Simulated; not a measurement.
# F6YCs2Cu, PBE: a self-consistent calculation at fixed positions

Program: an electronic-structure code (development build), plane waves with its own PAW datasets. The cell is a known structure type with other elements put in, at an estimated volume. It was generated, and needn't be a real material.

## Input

Lengths are in Å, energies in eV and positions fractional. Keys for the starting density, mixing and convergence are left out.

```yaml
crystal:
  lattice:
    - [0.0, 4.416202, 4.416202]
    - [4.416202, 0.0, 4.416202]
    - [4.416202, 4.416202, 0.0]
  atoms:
    - { symbol: F, position: [0.75, 0.25, 0.25] }
    - { symbol: F, position: [0.25, 0.75, 0.25] }
    - { symbol: F, position: [0.25, 0.75, 0.75] }
    - { symbol: F, position: [0.75, 0.25, 0.75] }
    - { symbol: F, position: [0.25, 0.25, 0.75] }
    - { symbol: F, position: [0.75, 0.75, 0.25] }
    - { symbol: "Y", position: [0.0, 0.0, 0.0] }
    - { symbol: Cs, position: [0.25, 0.25, 0.25] }
    - { symbol: Cs, position: [0.75, 0.75, 0.75] }
    - { symbol: Cu, position: [0.5, 0.5, 0.5] }
kpoints:
  mp_grid: { grid: [4, 4, 4], shift: [0.0, 0.0, 0.0] }
magnetization:
  spin_polarized: false
scf:
  occupations: { method: fermi_dirac, width: 0.0252 }
  lower_state_search: "off"
hamiltonian:
  pseudopotentials: { kind: paw }
  xc: pbe
basis:
  ecutwfc: 420
```

## Result

- Free energy: -26677.6018 eV per cell, -2667.7602 eV per atom (its zero depends on the PAW datasets)
- Energy extrapolated to zero smearing: -26677.6018 eV per cell
- Valence electrons: 90
- k-points at the start of the run: 8
- Spin: not polarised

Electrons near each atom are the smooth valence density's integral over a sphere (radii in Å: F 0.96, Y 1.40, Cs 1.40, Cu 1.40). The spheres may overlap, only waves up to 11 Å⁻¹ are summed, and the values aren't ionic charges.

| Atom | Electrons |
|---|---|
| F 1 | 6.71 |
| F 2 | 6.71 |
| F 3 | 6.71 |
| F 4 | 6.71 |
| F 5 | 6.71 |
| F 6 | 6.71 |
| Y 7 | 9.03 |
| Cs 8 | 6.72 |
| Cs 9 | 6.72 |
| Cu 10 | 18.26 |

Long-wave Fourier components of the smooth valence density, as its integral over the cell times exp(-iG·r), in electrons:

| h k l | d, Å | Re | Im |
|---|---|---|---|
| 0 0 1 | 5.099 | -9.18 | 0.00 |
| 0 1 0 | 5.099 | -9.18 | 0.00 |
| 1 0 0 | 5.099 | -9.18 | 0.00 |
| 1 1 1 | 5.099 | -9.18 | 0.00 |
| 0 1 1 | 4.416 | 26.2 | 0.00 |
| 1 0 1 | 4.416 | 26.2 | 0.00 |
| 1 1 0 | 4.416 | 26.2 | 0.00 |
| 0 1 -1 | 3.123 | 15.6 | 0.00 |
| 1 0 -1 | 3.123 | 15.6 | 0.00 |
| 1 1 2 | 3.123 | 15.6 | 0.00 |
| 1 2 1 | 3.123 | 15.6 | 0.00 |
| 1 -1 0 | 3.123 | 15.6 | 0.00 |
| 2 1 1 | 3.123 | 15.6 | 0.00 |
| 0 1 2 | 2.663 | -9.27 | 0.00 |

This state isn't known to be the ground state.
